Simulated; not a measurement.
# POH, PBE: a self-consistent calculation at fixed positions

Program: an electronic-structure code (development build), plane waves with its own PAW datasets. The system is an isolated atom, molecule or cluster in a periodic box.

## Input

Lengths are in Å, energies in eV and positions fractional. Keys for the starting density, mixing and convergence are left out.

```yaml
crystal:
  lattice:
    - [9.932217, 0.0, 0.0]
    - [0.0, 9.694012, 0.0]
    - [0.0, 0.0, 9.597822]
  atoms:
    - { symbol: P, position: [0.465061218, 0.527522476, 0.561505299] }
    - { symbol: O, position: [0.581001829, 0.429293968, 0.566403627] }
    - { symbol: H, position: [0.418998171, 0.570706032, 0.433596373] }
kpoints:
  mp_grid: { grid: [1, 1, 1], shift: [0.0, 0.0, 0.0] }
magnetization:
  spin_polarized: false
scf:
  occupations: { method: fermi_dirac }
  lower_state_search: "off"
hamiltonian:
  pseudopotentials: { kind: paw }
  xc: pbe
basis:
  ecutwfc: 420
```

## Result

- Free energy: -1336.9139 eV per cell, -445.6380 eV per atom (its zero depends on the PAW datasets)
- Energy extrapolated to zero smearing: -1336.9136 eV per cell
- Valence electrons: 12
- k-points at the start of the run: 1
- Spin: not polarised

Electrons near each atom are the smooth valence density's integral over a sphere (radii in Å: P 1.39, O 0.95, H 0.66). The spheres may overlap, only waves up to 11 Å⁻¹ are summed, and the values aren't ionic charges.

| Atom | Electrons |
|---|---|
| P 1 | 5.88 |
| O 2 | 5.74 |
| H 3 | 0.81 |

Long-wave Fourier components of the smooth valence density, as its integral over the cell times exp(-iG·r), in electrons:

| h k l | d, Å | Re | Im |
|---|---|---|---|
| 1 0 0 | 9.932 | -10.3 | 1.55 |
| 0 1 0 | 9.694 | -10.5 | -1.46 |
| 0 0 1 | 9.598 | -10.3 | 3.75 |
| 1 1 0 | 6.937 | 10.7 | -0.13 |
| 1 -1 0 | 6.937 | 7.43 | -2.53 |
| 1 0 1 | 6.902 | 7.87 | -4.67 |
| 1 0 -1 | 6.902 | 9.81 | 1.77 |
| 0 1 1 | 6.820 | 9.94 | -1.95 |
| 0 1 -1 | 6.820 | 8.15 | 4.64 |
| 1 1 1 | 5.622 | -9.12 | 3.45 |
| 1 1 -1 | 5.622 | -9.31 | -3.19 |
| 1 -1 1 | 5.622 | -4.78 | 4.70 |
| 1 -1 -1 | 5.622 | -7.94 | 0.00 |
| 2 0 0 | 4.966 | 6.23 | -2.52 |

This state isn't known to be the ground state.
